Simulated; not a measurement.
# PSe, PBE: a self-consistent calculation at fixed positions

Program: an electronic-structure code (development build), plane waves with its own PAW datasets. The system is an isolated atom, molecule or cluster in a periodic box.

## Input

Lengths are in Å, energies in eV and positions fractional. Keys for the starting density, mixing and convergence are left out.

```yaml
crystal:
  lattice:
    - [8.968745, 0.0, 0.0]
    - [0.0, 9.573485, 0.0]
    - [0.0, 0.0, 9.293076]
  atoms:
    - { symbol: P, position: [0.448336354, 0.432670867, 0.448665363], spin: 2.0 }
    - { symbol: Se, position: [0.551663646, 0.567329133, 0.551334637] }
kpoints:
  mp_grid: { grid: [1, 1, 1], shift: [0.0, 0.0, 0.0] }
magnetization:
  spin_polarized: true
scf:
  occupations: { method: fermi_dirac }
hamiltonian:
  pseudopotentials: { kind: paw }
  xc: pbe
basis:
  ecutwfc: 420
total_charge: 1
```

## Result

- Free energy: -6217.5119 eV per cell, -3108.7560 eV per atom (its zero depends on the PAW datasets)
- Energy extrapolated to zero smearing: -6217.5119 eV per cell
- Valence electrons: 20
- k-points at the start of the run: 1
- Spin: collinear, with every site's spin moment under 0.01 μB

Electrons near each atom are the smooth valence density's integral over a sphere (radii in Å: P 1.39, Se 1.40). The spheres may overlap, only waves up to 11 Å⁻¹ are summed, and the values aren't ionic charges.

| Atom | Electrons |
|---|---|
| P 1 | 4.70 |
| Se 2 | 15.15 |

Long-wave Fourier components of the smooth valence density, as its integral over the cell times exp(-iG·r), in electrons:

| h k l | d, Å | Re | Im |
|---|---|---|---|
| 0 1 0 | 9.573 | -17.3 | 4.43 |
| 0 0 1 | 9.293 | -18.0 | 3.41 |
| 1 0 0 | 8.969 | -17.9 | 3.43 |
| 0 1 1 | 6.668 | 13.3 | -7.18 |
| 0 1 -1 | 6.668 | 17.9 | -1.06 |
| 1 1 0 | 6.545 | 13.3 | -7.19 |
| 1 -1 0 | 6.545 | 17.8 | 1.04 |
| 1 0 1 | 6.454 | 14.3 | -6.36 |
| 1 0 -1 | 6.454 | 17.9 | -0.02 |
| 1 1 1 | 5.351 | -8.41 | 9.12 |
| 1 1 -1 | 5.351 | -15.5 | 4.26 |
| 1 -1 1 | 5.351 | -16.6 | 2.29 |
| 1 -1 -1 | 5.351 | -15.6 | -4.22 |
| 0 2 0 | 4.787 | 11.0 | -7.64 |

This state isn't known to be the ground state.
